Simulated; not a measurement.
# Co2La, r2SCAN with spin-orbit coupling: a self-consistent calculation at fixed positions

Program: an electronic-structure code (development build), plane waves with its own PAW datasets. The cell is a known structure type with other elements put in, then strained and with its atoms displaced. It was generated, and needn't be a real material.

## Input

Lengths are in Å, energies in eV and positions fractional. Keys for the starting density, mixing and convergence are left out.

```yaml
crystal:
  lattice:
    - [4.286503, 0.048048, 0.126199]
    - [-2.10164, 3.619247, -0.066521]
    - [0.110547, -0.003461, 3.755303]
  atoms:
    - { symbol: Co, position: [0.332297, 0.672153, 0.513469], spin: 3, spin_axis: [0.9995, 0.0112, 0.02943] }
    - { symbol: Co, position: [0.657928, 0.318796, 0.499048], spin: 3, spin_axis: [0.9995, 0.0112, 0.02943] }
    - { symbol: La, position: [0.989844, 0.990748, 0.999117] }
kpoints:
  mp_grid: { grid: [5, 5, 5], shift: [0.0, 0.0, 0.5] }
magnetization:
  noncollinear: true
  spin_orbit: true
scf:
  occupations: { method: methfessel_paxton, width: 0.0131 }
hamiltonian:
  pseudopotentials: { kind: paw_fr }
  xc: r2scan
basis:
  ecutwfc: 500
```

## Result

- Free energy: -16510.4300 eV per cell, -5503.4767 eV per atom (its zero depends on the PAW datasets)
- Energy extrapolated to zero smearing: -16510.4300 eV per cell
- Valence electrons: 45
- k-points at the start of the run: 125
- Spin: spinor wavefunctions
- Total spin moment of the cell: about (2.5, 0.0, 0.1) μB

Electrons near each atom are the smooth valence density's integral over a sphere (radii in Å: Co 1.39, La 1.40). The spheres may overlap, only waves up to 11 Å⁻¹ are summed, and the values aren't ionic charges. The spin moments are the program's own, under a smooth weight round each atom that overlaps its neighbours', so an atom can show some of a neighbour's spin and they needn't add up to the total.

| Atom | Electrons | Spin moment (x, y, z), μB |
|---|---|---|
| Co 1 | 16.61 | 1.57, 0.02, 0.05 |
| Co 2 | 16.61 | 1.58, 0.02, 0.05 |
| La 3 | 8.28 | -0.19, 0.00, -0.01 |

Long-wave Fourier components of the smooth valence density, as its integral over the cell times exp(-iG·r), in electrons:

| h k l | d, Å | Re | Im |
|---|---|---|---|
| 0 0 1 | 3.750 | -22.2 | 1.13 |
| 1 0 0 | 3.728 | -8.97 | -0.09 |
| 1 -1 0 | 3.654 | -9.34 | 0.00 |
| 0 1 0 | 3.643 | -6.89 | -0.03 |
| 1 0 1 | 2.712 | 16.6 | 0.11 |
| 1 -1 1 | 2.688 | 14.9 | -0.40 |
| 0 1 -1 | 2.617 | 14.3 | 0.93 |
| 0 1 1 | 2.609 | 12.4 | 0.09 |
| 1 0 -1 | 2.580 | 14.0 | 0.95 |
| 1 -1 -1 | 2.552 | 16.0 | 0.55 |
| 2 -1 0 | 2.140 | 21.9 | 0.79 |
| 1 1 0 | 2.133 | 21.8 | 1.40 |
| 1 -2 0 | 2.092 | 21.4 | -0.60 |
| 2 -1 1 | 1.908 | -17.1 | 0.20 |

This state isn't known to be the ground state.
